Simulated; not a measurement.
# TmBi2O4I, PBE +U: a self-consistent calculation at fixed positions

Program: an electronic-structure code (development build), plane waves with its own PAW datasets. The cell is a known structure type with other elements put in, at an estimated volume. It was generated, and needn't be a real material.

## Input

Lengths are in Å, energies in eV and positions fractional. Keys for the starting density, mixing and convergence are left out.

```yaml
crystal:
  lattice:
    - [3.98245328, 0.0, 0.0]
    - [0.0, 3.98245328, 0.0]
    - [0.0, 0.0, 9.61123959]
  atoms:
    - { symbol: Tm, position: [0.0, 0.0, 0.0] }
    - { symbol: Bi, position: [0.5, 0.5, 0.7344] }
    - { symbol: Bi, position: [0.5, 0.5, 0.2656] }
    - { symbol: O, position: [0.5, 0.0, 0.847] }
    - { symbol: O, position: [0.0, 0.5, 0.847] }
    - { symbol: O, position: [0.5, 0.0, 0.153] }
    - { symbol: O, position: [0.0, 0.5, 0.153] }
    - { symbol: I, position: [0.0, 0.0, 0.5] }
kpoints:
  mp_grid: { grid: [5, 5, 2], shift: [0.0, 0.0, 0.5] }
magnetization:
  spin_polarized: true
scf:
  occupations: { method: fermi_dirac }
hamiltonian:
  pseudopotentials: { kind: paw }
  xc: pbe
  hubbard:
    projectors: all-electron-ortho-atomic
    sites: [{ species: Tm, l: f, u_eff: 5.55 }]
total_charge: 1
basis:
  ecutwfc: 420
```

## Result

- Free energy: -47500.0551 eV per cell, -5937.5069 eV per atom (its zero depends on the PAW datasets)
- Energy extrapolated to zero smearing: -47499.9849 eV per cell
- Valence electrons: 93
- k-points at the start of the run: 25 (the crystal's symmetry wasn't imposed)
- Spin: collinear
- Total spin moment of the cell: about 1.9 μB

Electrons near each atom are the smooth valence density's integral over a sphere (radii in Å: Tm 1.40, Bi 1.40, O 0.95, I 1.40). The spheres may overlap, only waves up to 11 Å⁻¹ are summed, and the values aren't ionic charges. The spin moments are the program's own, from other spheres that don't overlap.

| Atom | Electrons | Spin moment, μB |
|---|---|---|
| Tm 1 | 20.46 | 1.97 |
| Bi 2 | 12.60 | 0.00 |
| Bi 3 | 12.60 | 0.00 |
| O 4 | 5.59 | -0.01 |
| O 5 | 5.59 | -0.01 |
| O 6 | 5.59 | -0.01 |
| O 7 | 5.59 | -0.01 |
| I 8 | 14.97 | 0.00 |

Eigenvalues of the Hubbard occupation matrices (spin up; spin down):

- Tm 1 4f: 1.00 1.00 1.00 1.00 1.00 1.00 1.00; 0.01 0.04 1.00 1.00 1.00 1.00 1.00

Long-wave Fourier components of the smooth valence density, as its integral over the cell times exp(-iG·r), in electrons:

| h k l | d, Å | Re | Im |
|---|---|---|---|
| 0 0 1 | 9.611 | 16.5 | 0.00 |
| 0 0 2 | 4.806 | 3.24 | 0.00 |
| 0 1 0 | 3.982 | 10.4 | 0.00 |
| 1 0 0 | 3.982 | 10.4 | 0.00 |
| 0 1 1 | 3.679 | 7.44 | 0.00 |
| 0 1 -1 | 3.679 | 7.44 | 0.00 |
| 1 0 1 | 3.679 | 7.43 | 0.00 |
| 1 0 -1 | 3.679 | 7.43 | 0.00 |
| 0 0 3 | 3.204 | -7.74 | 0.00 |
| 0 1 2 | 3.066 | 41.7 | 0.00 |
| 0 1 -2 | 3.066 | 41.7 | 0.00 |
| 1 0 2 | 3.066 | 41.7 | 0.00 |
| 1 0 -2 | 3.066 | 41.7 | 0.00 |
| 1 1 0 | 2.816 | 21.9 | 0.00 |

This state isn't known to be the ground state. An open f shell has many self-consistent states, and a run often ends in a higher one.
